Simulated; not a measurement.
# Cd5FeNb2, r2SCAN: a self-consistent calculation at fixed positions

Program: an electronic-structure code (development build), plane waves with its own PAW datasets. The cell is a crystal's, with a point defect. It was generated, and needn't be a real material.

## Input

Lengths are in Å, energies in eV and positions fractional. Keys for the starting density, mixing and convergence are left out.

```yaml
crystal:
  lattice:
    - [4.133074, -0.072274, -4.096963]
    - [-0.026656, 4.192859, 0.045618]
    - [4.249545, 0.018962, 4.213434]
  atoms:
    - { symbol: Cd, position: [0.286745, 0.505389, 0.75023] }
    - { symbol: Cd, position: [0.735007, 0.460274, 0.222098] }
    - { symbol: Cd, position: [0.005059, 0.995115, 0.515498] }
    - { symbol: Fe, position: [0.482935, 0.983759, 0.996056] }
    - { symbol: Cd, position: [0.242078, 0.479543, 0.238419] }
    - { symbol: Cd, position: [0.761478, 0.534658, 0.750169] }
    - { symbol: Nb, position: [0.999857, 0.972259, 0.007606] }
    - { symbol: Nb, position: [0.483577, 0.973651, 0.499989] }
kpoints:
  mp_grid: { grid: [3, 4, 3], shift: [0.0, 0.0, 0.5] }
magnetization:
  spin_polarized: false
scf:
  occupations: { method: fermi_dirac }
  lower_state_search: "off"
hamiltonian:
  pseudopotentials: { kind: paw }
  xc: r2scan
basis:
  ecutwfc: 500
```

## Result

- Free energy: -54950.2507 eV per cell, -6868.7813 eV per atom (its zero depends on the PAW datasets)
- Energy extrapolated to zero smearing: -54950.1453 eV per cell
- Valence electrons: 142
- k-points at the start of the run: 19
- Spin: not polarised

Electrons near each atom are the smooth valence density's integral over a sphere (radii in Å: Cd 1.40, Fe 1.40, Nb 1.40). The spheres may overlap, only waves up to 11 Å⁻¹ are summed, and the values aren't ionic charges.

| Atom | Electrons |
|---|---|
| Cd 1 | 19.03 |
| Cd 2 | 18.96 |
| Cd 3 | 18.98 |
| Fe 4 | 15.44 |
| Cd 5 | 18.99 |
| Cd 6 | 18.99 |
| Nb 7 | 11.17 |
| Nb 8 | 11.17 |

Long-wave Fourier components of the smooth valence density, as its integral over the cell times exp(-iG·r), in electrons:

| h k l | d, Å | Re | Im |
|---|---|---|---|
| 0 0 1 | 5.984 | 1.27 | 1.89 |
| 1 0 0 | 5.818 | -0.23 | -2.86 |
| 0 1 0 | 4.192 | -16.0 | 2.93 |
| 1 0 1 | 4.190 | -11.9 | 0.60 |
| 1 0 -1 | 4.153 | -10.8 | 2.67 |
| 0 1 1 | 3.444 | -15.0 | 1.01 |
| 1 -1 0 | 3.442 | 6.07 | -1.85 |
| 0 1 -1 | 3.423 | 3.20 | -0.79 |
| 1 1 0 | 3.362 | 4.65 | -2.54 |
| 0 0 2 | 2.992 | -15.0 | -9.21 |
| 1 -1 -1 | 2.983 | -12.3 | -8.42 |
| 1 -1 1 | 2.983 | -11.4 | 4.14 |
| 1 1 1 | 2.944 | -10.2 | -2.36 |
| 1 1 -1 | 2.918 | -11.7 | 0.96 |

This state isn't known to be the ground state.
